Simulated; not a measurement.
# Cu2N4, RPBE with spin-orbit coupling: a self-consistent calculation at fixed positions

Program: an electronic-structure code (development build), plane waves with its own PAW datasets. The cell is a known structure type with other elements put in, at an estimated volume. It was generated, and needn't be a real material.

## Input

Lengths are in Å, energies in eV and positions fractional. Keys for the starting density, mixing and convergence are left out.

```yaml
crystal:
  lattice:
    - [0.0, 3.7511374, 0.0]
    - [3.7511374, 0.0, 0.0]
    - [1.8755682, 1.8755682, -4.72059974]
  atoms:
    - { symbol: Cu, position: [0.0, 0.0, 0.0], spin: 1, spin_axis: [0.0, 1.0, 0.0] }
    - { symbol: Cu, position: [0.75, 0.25, 0.5], spin: 1, spin_axis: [0.0, 1.0, 0.0] }
    - { symbol: "N", position: [0.2079, 0.2079, 0.5842] }
    - { symbol: "N", position: [0.9579, 0.4579, 0.0842] }
    - { symbol: "N", position: [0.5421, 0.0421, 0.9158] }
    - { symbol: "N", position: [0.7921, 0.7921, 0.4158] }
kpoints:
  mp_grid: { grid: [5, 5, 4], shift: [0.0, 0.0, 0.5] }
magnetization:
  noncollinear: true
  spin_orbit: true
scf:
  occupations: { method: fermi_dirac, width: 0.0211 }
hamiltonian:
  pseudopotentials: { kind: paw_fr }
  xc: rpbe
basis:
  ecutwfc: 420
```

## Result

- Free energy: -14790.9545 eV per cell, -2465.1591 eV per atom (its zero depends on the PAW datasets)
- Energy extrapolated to zero smearing: -14790.9507 eV per cell
- Valence electrons: 58
- k-points at the start of the run: 50
- Spin: spinor wavefunctions
- Total spin moment of the cell: about (0.0, 4.0, 0.0) μB

Electrons near each atom are the smooth valence density's integral over a sphere (radii in Å: Cu 1.40, N 1.02). The spheres may overlap, only waves up to 11 Å⁻¹ are summed, and the values aren't ionic charges. The spin moments are the program's own, under a smooth weight round each atom that overlaps its neighbours', so an atom can show some of a neighbour's spin and they needn't add up to the total.

| Atom | Electrons | Spin moment (x, y, z), μB |
|---|---|---|
| Cu 1 | 19.94 | 0.00, 0.38, 0.00 |
| Cu 2 | 19.94 | 0.00, 0.38, 0.00 |
| N 3 | 4.59 | -0.01, 0.81, 0.00 |
| N 4 | 4.59 | 0.01, 0.81, 0.00 |
| N 5 | 4.59 | -0.01, 0.81, 0.00 |
| N 6 | 4.59 | 0.01, 0.81, 0.00 |

Long-wave Fourier components of the smooth valence density, as its integral over the cell times exp(-iG·r), in electrons:

| h k l | d, Å | Re | Im |
|---|---|---|---|
| 0 1 0 | 3.486 | 17.2 | -17.2 |
| 0 1 1 | 3.486 | 17.2 | 17.2 |
| 1 0 0 | 3.486 | 17.2 | 17.2 |
| 1 0 1 | 3.486 | 17.2 | -17.2 |
| 0 1 2 | 2.411 | 9.09 | -9.09 |
| 0 1 -1 | 2.411 | 9.09 | 9.09 |
| 1 0 2 | 2.411 | 9.09 | 9.09 |
| 1 0 -1 | 2.411 | 9.09 | -9.09 |
| 0 0 2 | 2.360 | 30.3 | 0.00 |
| 1 1 2 | 2.312 | 16.4 | 0.00 |
| 1 1 0 | 2.312 | 16.4 | 0.00 |
| 1 -1 1 | 2.312 | 16.4 | 0.00 |
| 1 -1 -1 | 2.312 | 16.4 | 0.00 |
| 0 2 1 | 1.876 | 28.5 | 0.00 |

This state isn't known to be the ground state.
